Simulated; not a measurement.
# TbAl2Ge2, a composed functional: a self-consistent calculation at fixed positions

Program: an electronic-structure code (development build), plane waves with its own PAW datasets. The cell is strained, with displaced atoms. It was generated, and needn't be a real material.

## Input

Lengths are in Å, energies in eV and positions fractional. Keys for the starting density, mixing and convergence are left out.

```yaml
crystal:
  lattice:
    - [4.29739, 0.010639, -0.065829]
    - [-2.139481, 3.669965, 0.149425]
    - [-0.103466, 0.211451, 6.703118]
  atoms:
    - { symbol: Tb, position: [0.996478, 0.016246, 0.978586] }
    - { symbol: Al, position: [0.346214, 0.673073, 0.646402] }
    - { symbol: Al, position: [0.672278, 0.348351, 0.36421] }
    - { symbol: Ge, position: [0.311909, 0.66994, 0.23992] }
    - { symbol: Ge, position: [0.681634, 0.321067, 0.752205] }
kpoints:
  mp_grid: { grid: [5, 5, 3], shift: [0.5, 0.5, 0.0] }
magnetization:
  spin_polarized: false
scf:
  occupations: { method: gaussian, width: 0.03 }
  lower_state_search: "off"
hamiltonian:
  pseudopotentials: { kind: paw }
  xc:
    exchange: { pbe: { weight: 1.0, kappa: 1.295, mu: 0.115 } }
    correlation: pbe
basis:
  ecutwfc: 420
```

## Result

- Free energy: -19345.2714 eV per cell, -3869.0543 eV per atom (its zero depends on the PAW datasets)
- Energy extrapolated to zero smearing: -19345.2485 eV per cell
- Valence electrons: 53
- k-points at the start of the run: 38
- Spin: not polarised

Electrons near each atom are the smooth valence density's integral over a sphere (radii in Å: Tb 1.40, Al 1.40, Ge 1.40). The spheres may overlap, only waves up to 11 Å⁻¹ are summed, and the values aren't ionic charges.

| Atom | Electrons |
|---|---|
| Tb 1 | 16.94 |
| Al 2 | 2.09 |
| Al 3 | 2.04 |
| Ge 4 | 13.09 |
| Ge 5 | 13.24 |

Long-wave Fourier components of the smooth valence density, as the integral over the cell of the density times exp(-iG·r), in electrons:

| h k l | d, Å | Re | Im |
|---|---|---|---|
| 0 0 1 | 6.691 | 15.0 | 2.37 |
| 1 0 0 | 3.718 | 3.82 | 0.18 |
| 1 -1 0 | 3.697 | -1.31 | 1.78 |
| 0 1 0 | 3.670 | 2.46 | -1.60 |
| 0 0 2 | 3.345 | -8.65 | 2.40 |
| 1 -1 -1 | 3.319 | -2.50 | 0.48 |
| 0 1 1 | 3.307 | 29.8 | 1.40 |
| 1 0 1 | 3.257 | -5.49 | 0.97 |
| 1 0 -1 | 3.243 | 30.0 | -1.45 |
| 1 -1 1 | 3.159 | 26.1 | 3.36 |
| 0 1 -1 | 3.135 | -5.28 | -2.93 |
| 1 -1 -2 | 2.556 | 19.9 | -2.09 |
| 0 1 2 | 2.554 | 19.4 | 2.39 |
| 1 0 2 | 2.493 | 15.0 | 3.29 |

This state isn't known to be the ground state. Spin polarisation was switched off, and a magnetic state may lie much lower.
